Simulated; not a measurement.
# Ag6Te4Al2, PBE: a self-consistent calculation at fixed positions

Program: an electronic-structure code (development build), plane waves with its own PAW datasets. The cell is a known structure type with other elements put in, then strained and with its atoms displaced. It was generated, and needn't be a real material.

## Input

Lengths are in Å, energies in eV and positions fractional. Keys for the starting density, mixing and convergence are left out.

```yaml
crystal:
  lattice:
    - [-0.00192, 4.369934, 0.006642]
    - [8.214011, -2.188615, 0.07051]
    - [3.287021, -0.013625, -7.914439]
  atoms:
    - { symbol: Ag, position: [0.674228, 0.399678, 0.527667] }
    - { symbol: Ag, position: [0.288638, 0.623768, 0.446141] }
    - { symbol: Te, position: [0.534038, 0.039848, 0.775821] }
    - { symbol: Te, position: [0.474537, 0.952502, 0.232917] }
    - { symbol: Te, position: [0.177059, 0.408709, 0.28297] }
    - { symbol: Te, position: [0.797232, 0.585608, 0.707047] }
    - { symbol: Ag, position: [0.045201, 0.114017, 0.603054] }
    - { symbol: Ag, position: [0.922698, 0.869613, 0.418347] }
    - { symbol: Al, position: [0.13366, 0.268136, 0.948459] }
    - { symbol: Al, position: [0.866085, 0.728424, 0.043847] }
    - { symbol: Ag, position: [0.596435, 0.184995, 0.367893] }
    - { symbol: Ag, position: [0.403904, 0.824479, 0.635517] }
kpoints:
  mp_grid: { grid: [4, 3, 3], shift: [0.0, 0.0, 0.5] }
magnetization:
  spin_polarized: false
scf:
  occupations: { method: fermi_dirac }
  lower_state_search: "off"
hamiltonian:
  pseudopotentials: { kind: paw }
  xc: pbe
basis:
  ecutwfc: 420
```

## Result

- Free energy: -74534.9659 eV per cell, -6211.2472 eV per atom (its zero depends on the PAW datasets)
- Energy extrapolated to zero smearing: -74534.9499 eV per cell
- Valence electrons: 184
- k-points at the start of the run: 19
- Spin: not polarised

Electrons near each atom are the smooth valence density's integral over a sphere (radii in Å: Ag 1.40, Te 1.40, Al 1.40). The spheres may overlap, only waves up to 11 Å⁻¹ are summed, and the values aren't ionic charges.

| Atom | Electrons |
|---|---|
| Ag 1 | 18.25 |
| Ag 2 | 18.27 |
| Te 3 | 14.32 |
| Te 4 | 14.30 |
| Te 5 | 14.20 |
| Te 6 | 14.23 |
| Ag 7 | 18.26 |
| Ag 8 | 18.29 |
| Al 9 | 1.54 |
| Al 10 | 1.54 |
| Ag 11 | 18.27 |
| Ag 12 | 18.28 |

Long-wave Fourier components of the smooth valence density, as its integral over the cell times exp(-iG·r), in electrons:

| h k l | d, Å | Re | Im |
|---|---|---|---|
| 0 0 1 | 7.944 | -86.2 | -0.80 |
| 0 1 0 | 7.613 | 16.3 | 3.07 |
| 0 1 1 | 6.952 | -6.43 | 1.28 |
| 0 1 -1 | 4.688 | 12.7 | -7.14 |
| 0 1 2 | 4.232 | -10.1 | -0.56 |
| 1 0 0 | 4.201 | -20.7 | 2.96 |
| 1 -1 0 | 4.200 | -26.1 | 0.16 |
| 0 2 1 | 4.081 | 29.4 | 3.07 |
| 0 0 2 | 3.972 | -6.97 | 2.73 |
| 1 -1 -1 | 3.888 | -12.2 | -1.23 |
| 1 0 1 | 3.878 | -13.0 | -2.40 |
| 0 2 0 | 3.807 | 14.4 | 1.75 |
| 1 0 -1 | 3.568 | 11.8 | -3.20 |
| 1 -1 1 | 3.560 | 12.5 | 6.82 |

This state isn't known to be the ground state.
